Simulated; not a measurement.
# Tm4Ag4As6, a composed functional: a self-consistent calculation at fixed positions

Program: an electronic-structure code (development build), plane waves with its own PAW datasets. The cell is a known structure type with other elements put in, then strained and with its atoms displaced. It was generated, and needn't be a real material.

## Input

Lengths are in Å, energies in eV and positions fractional. Keys for the starting density, mixing and convergence are left out.

```yaml
crystal:
  lattice:
    - [0.003936, 4.1788, -0.001234]
    - [7.701722, -2.082137, -0.003433]
    - [-0.815602, 2.091371, -9.308145]
  atoms:
    - { symbol: Tm, position: [0.300541, 0.836265, 0.291904] }
    - { symbol: Tm, position: [0.71511, 0.125861, 0.686785] }
    - { symbol: Tm, position: [0.347145, 0.75277, 0.936734] }
    - { symbol: Tm, position: [0.665224, 0.2804, 0.028378] }
    - { symbol: Ag, position: [0.085899, 0.733044, 0.627425] }
    - { symbol: Ag, position: [0.9555, 0.212485, 0.305679] }
    - { symbol: Ag, position: [0.480559, 0.4931, 0.651946] }
    - { symbol: Ag, position: [0.612847, 0.52759, 0.343596] }
    - { symbol: As, position: [0.109967, 0.049473, 0.876681] }
    - { symbol: As, position: [0.852747, 0.956573, 0.129078] }
    - { symbol: As, position: [0.090826, 0.486056, 0.171242] }
    - { symbol: As, position: [0.78734, 0.497509, 0.835712] }
    - { symbol: As, position: [0.312755, 0.198736, 0.475722] }
    - { symbol: As, position: [0.635462, 0.759088, 0.542325] }
kpoints:
  mp_grid: { grid: [5, 3, 2], shift: [0.5, 0.0, 0.5] }
magnetization:
  spin_polarized: false
scf:
  occupations: { method: fermi_dirac }
  lower_state_search: "off"
hamiltonian:
  pseudopotentials: { kind: paw }
  xc:
    exchange: { pbe: { weight: 1.0, kappa: 0.5, mu: 0.1247 } }
    correlation: { pbe: { weight: 1.0, beta: 0.0314 } }
basis:
  ecutwfc: 420
```

## Result

- Free energy: -110242.3627 eV per cell, -7874.4545 eV per atom (its zero depends on the PAW datasets)
- Energy extrapolated to zero smearing: -110241.6169 eV per cell
- Valence electrons: 258
- k-points at the start of the run: 15
- Spin: not polarised

Electrons near each atom are the smooth valence density's integral over a sphere (radii in Å: Tm 1.40, Ag 1.40, As 1.40). The spheres may overlap, only waves up to 11 Å⁻¹ are summed, and the values aren't ionic charges.

| Atom | Electrons |
|---|---|
| Tm 1 | 20.97 |
| Tm 2 | 20.91 |
| Tm 3 | 20.87 |
| Tm 4 | 21.03 |
| Ag 5 | 18.50 |
| Ag 6 | 18.24 |
| Ag 7 | 18.35 |
| Ag 8 | 18.25 |
| As 9 | 14.16 |
| As 10 | 14.31 |
| As 11 | 14.35 |
| As 12 | 14.29 |
| As 13 | 14.11 |
| As 14 | 14.75 |

Long-wave Fourier components of the smooth valence density, as its integral over the cell times exp(-iG·r), in electrons:

| h k l | d, Å | Re | Im |
|---|---|---|---|
| 0 0 1 | 9.308 | -5.55 | 0.23 |
| 0 1 0 | 7.675 | -6.53 | 4.87 |
| 0 1 -1 | 6.192 | 13.5 | -6.95 |
| 0 1 1 | 5.684 | 0.45 | -10.1 |
| 0 0 2 | 4.654 | -13.0 | -4.97 |
| 0 1 -2 | 4.142 | 3.24 | -0.07 |
| 1 0 0 | 3.961 | -11.5 | 10.5 |
| 1 -1 1 | 3.958 | -16.9 | 3.19 |
| 1 0 1 | 3.924 | 1.98 | -8.81 |
| 1 -1 0 | 3.920 | -18.2 | -0.62 |
| 0 2 0 | 3.837 | -20.2 | -12.2 |
| 0 1 2 | 3.834 | 4.11 | 2.69 |
| 0 2 -1 | 3.662 | -19.1 | 18.0 |
| 0 2 1 | 3.444 | 43.1 | 25.1 |

This state isn't known to be the ground state.
